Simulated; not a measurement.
# Nd2Mg2, PBE: a self-consistent calculation at fixed positions

Program: an electronic-structure code (development build), plane waves with its own PAW datasets. The cell matches entry 1523861 of the Crystallography Open Database, at 1.027 times its volume per atom.

## Input

Lengths are in Å, energies in eV and positions fractional. Keys for the starting density, mixing and convergence are left out.

```yaml
crystal:
  lattice:
    - [3.916148, 0.0, 0.0]
    - [0.0, 3.916148, 0.0]
    - [0.0, 0.0, 7.83229601]
  atoms:
    - { symbol: Nd, position: [0.5, 0.5, 0.25], spin: 3.0 }
    - { symbol: Nd, position: [0.5, 0.5, 0.75], spin: 3.0 }
    - { symbol: Mg, position: [0.0, 0.0, 0.0], spin: 0.0 }
    - { symbol: Mg, position: [0.0, 0.0, 0.5], spin: 0.0 }
kpoints:
  mp_grid: { grid: [5, 5, 3], shift: [0.0, 0.0, 0.0] }
magnetization:
  spin_polarized: true
scf:
  occupations: { method: fermi_dirac }
hamiltonian:
  pseudopotentials: { kind: paw }
  xc: pbe
basis:
  ecutwfc: 420
```

## Result

- Free energy: -18509.9477 eV per cell, -4627.4869 eV per atom (its zero depends on the PAW datasets)
- Energy extrapolated to zero smearing: -18509.7945 eV per cell
- Valence electrons: 48
- k-points at the start of the run: 38 (the crystal's symmetry wasn't imposed)
- Spin: collinear
- Total spin moment of the cell: about 8.0 μB

Electrons near each atom are the smooth valence density's integral over a sphere (radii in Å: Nd 1.40, Mg 1.40). The spheres may overlap, only waves up to 11 Å⁻¹ are summed, and the values aren't ionic charges. The spin moments are the program's own, from other spheres that don't overlap.

| Atom | Electrons | Spin moment, μB |
|---|---|---|
| Nd 1 | 11.54 | 3.58 |
| Nd 2 | 11.54 | 3.58 |
| Mg 3 | 8.93 | 0.07 |
| Mg 4 | 8.93 | 0.07 |

Long-wave Fourier components of the smooth valence density, as its integral over the cell times exp(-iG·r), in electrons:

| h k l | d, Å | Re | Im |
|---|---|---|---|
| 0 0 2 | 3.916 | -1.40 | 0.00 |
| 0 1 0 | 3.916 | -1.39 | 0.00 |
| 1 0 0 | 3.916 | -1.39 | 0.00 |
| 0 1 2 | 2.769 | 25.4 | 0.00 |
| 0 1 -2 | 2.769 | 25.4 | 0.00 |
| 1 0 2 | 2.769 | 25.4 | 0.00 |
| 1 0 -2 | 2.769 | 25.4 | 0.00 |
| 1 1 0 | 2.769 | 25.5 | 0.00 |
| 1 -1 0 | 2.769 | 25.5 | 0.00 |
| 1 1 2 | 2.261 | 3.59 | 0.00 |
| 1 1 -2 | 2.261 | 3.60 | 0.00 |
| 1 -1 2 | 2.261 | 3.60 | 0.00 |
| 1 -1 -2 | 2.261 | 3.60 | 0.00 |
| 0 0 4 | 1.958 | 17.6 | 0.00 |

This state isn't known to be the ground state. An open f shell has many self-consistent states, and a run often ends in a higher one.
